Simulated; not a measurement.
# TlCe, a composed functional: a self-consistent calculation at fixed positions

Program: an electronic-structure code (development build), plane waves with its own PAW datasets. The cell is a known structure type with other elements put in, at an estimated volume. It was generated, and needn't be a real material.

## Input

Lengths are in Å, energies in eV and positions fractional. Keys for the starting density, mixing and convergence are left out.

```yaml
crystal:
  lattice:
    - [3.844033, 0.0, 0.0]
    - [0.0, 3.844033, 0.0]
    - [0.0, 0.0, 3.844033]
  atoms:
    - { symbol: Tl, position: [0.0, 0.0, 0.0] }
    - { symbol: Ce, position: [0.5, 0.5, 0.5] }
kpoints:
  mp_grid: { grid: [3, 3, 3], shift: [0, 0, 0] }
magnetization:
  spin_polarized: false
scf:
  occupations: { method: gaussian, width: 0.041 }
hamiltonian:
  pseudopotentials: { kind: paw }
  xc:
    exchange: pbe
    correlation: pbe
    exx: [{ coeff: 0.192, omega: 0.845 }, { coeff: 0.044 }]
basis:
  ecutwfc: 420
```

## Result

The hybrid ran on the mesh above. Its free energy and density were then corrected to a 5×5×5 mesh, by adding the change that a PBE run showed between the two meshes.

- Free energy: -18024.1000 eV per cell, -9012.0500 eV per atom (its zero depends on the PAW datasets)
- Valence electrons: 25
- k-points at the start of the run: 4
- Spin: not polarised

Electrons near each atom are the smooth valence density's integral over a sphere (radii in Å: Tl 1.40, Ce 1.40). The spheres may overlap, only waves up to 11 Å⁻¹ are summed, and the values aren't ionic charges.

| Atom | Electrons |
|---|---|
| Tl 1 | 11.42 |
| Ce 2 | 9.27 |

Long-wave Fourier components of the smooth valence density, as its integral over the cell times exp(-iG·r), in electrons:

| h k l | d, Å | Re | Im |
|---|---|---|---|
| 0 0 1 | 3.844 | 2.33 | 0.00 |
| 0 1 0 | 3.844 | 2.33 | 0.00 |
| 1 0 0 | 3.844 | 2.33 | 0.00 |
| 0 1 1 | 2.718 | 9.83 | 0.00 |
| 0 1 -1 | 2.718 | 9.83 | 0.00 |
| 1 0 1 | 2.718 | 9.83 | 0.00 |
| 1 0 -1 | 2.718 | 9.83 | 0.00 |
| 1 1 0 | 2.718 | 9.83 | 0.00 |
| 1 -1 0 | 2.718 | 9.83 | 0.00 |
| 1 1 1 | 2.219 | 2.23 | 0.00 |
| 1 1 -1 | 2.219 | 2.23 | 0.00 |
| 1 -1 1 | 2.219 | 2.23 | 0.00 |
| 1 -1 -1 | 2.219 | 2.23 | 0.00 |
| 0 0 2 | 1.922 | 4.73 | 0.00 |

This state isn't known to be the ground state.
